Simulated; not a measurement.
# O3TiLa, r2SCAN +U: a self-consistent calculation at fixed positions

Program: an electronic-structure code (development build), plane waves with its own PAW datasets. The cell is strained, with displaced atoms. It was generated, and needn't be a real material.

## Input

Lengths are in Å, energies in eV and positions fractional. Keys for the starting density, mixing and convergence are left out.

```yaml
crystal:
  lattice:
    - [3.996978, 0.010335, -0.048457]
    - [0.010335, 3.832741, 0.050325]
    - [-0.048457, 0.050325, 3.944564]
  atoms:
    - { symbol: O, position: [0.525657, 0.508257, 0.976184] }
    - { symbol: O, position: [0.991164, 0.49317, 0.514226] }
    - { symbol: O, position: [0.488006, 0.000264, 0.495079] }
    - { symbol: Ti, position: [0.501119, 0.521143, 0.496381] }
    - { symbol: La, position: [0.0142, 0.011922, 0.001564] }
kpoints:
  mp_grid: { grid: [5, 5, 5], shift: [0.5, 0.0, 0.0] }
magnetization:
  spin_polarized: true
scf:
  occupations: { method: fermi_dirac, width: 0.0799 }
hamiltonian:
  pseudopotentials: { kind: paw }
  xc: r2scan
  hubbard:
    projectors: all-electron-ortho-atomic
    sites: [{ species: Ti, l: d, u_eff: 5.86 }]
basis:
  ecutwfc: 500
```

## Result

- Free energy: -10480.0384 eV per cell, -2096.0077 eV per atom (its zero depends on the PAW datasets)
- Energy extrapolated to zero smearing: -10480.0383 eV per cell
- Valence electrons: 41
- k-points at the start of the run: 63
- Spin: collinear
- Total spin moment of the cell: about 1.0 μB

Electrons near each atom are the smooth valence density's integral over a sphere (radii in Å: O 0.95, Ti 1.40, La 1.40). The spheres may overlap, only waves up to 11 Å⁻¹ are summed, and the values aren't ionic charges. The spin moments are the program's own, from other spheres that don't overlap.

| Atom | Electrons | Spin moment, μB |
|---|---|---|
| O 1 | 5.82 | 0.01 |
| O 2 | 5.80 | 0.01 |
| O 3 | 5.86 | -0.02 |
| Ti 4 | 12.18 | 0.64 |
| La 5 | 8.07 | 0.02 |

Eigenvalues of the Hubbard occupation matrices (spin up; spin down):

- Ti 4 3d: 0.10 0.10 0.20 0.24 0.96; 0.07 0.09 0.09 0.20 0.22

Long-wave Fourier components of the smooth valence density, as its integral over the cell times exp(-iG·r), in electrons:

| h k l | d, Å | Re | Im |
|---|---|---|---|
| 1 0 0 | 3.996 | -7.98 | 0.27 |
| 0 0 1 | 3.943 | -8.07 | 0.83 |
| 0 1 0 | 3.832 | -8.06 | 0.75 |
| 1 0 -1 | 2.842 | 6.34 | 0.42 |
| 0 1 1 | 2.784 | 5.97 | -1.82 |
| 1 1 0 | 2.774 | 5.74 | -3.21 |
| 1 0 1 | 2.773 | 5.83 | 0.44 |
| 1 -1 0 | 2.758 | 5.79 | -0.05 |
| 0 1 -1 | 2.713 | 5.61 | 0.31 |
| 1 -1 -1 | 2.299 | 7.42 | -1.01 |
| 1 1 1 | 2.271 | 7.35 | 0.48 |
| 1 1 -1 | 2.267 | 7.16 | 0.14 |
| 1 -1 1 | 2.223 | 7.19 | -0.61 |
| 2 0 0 | 1.998 | 15.1 | -0.46 |

This state isn't known to be the ground state.
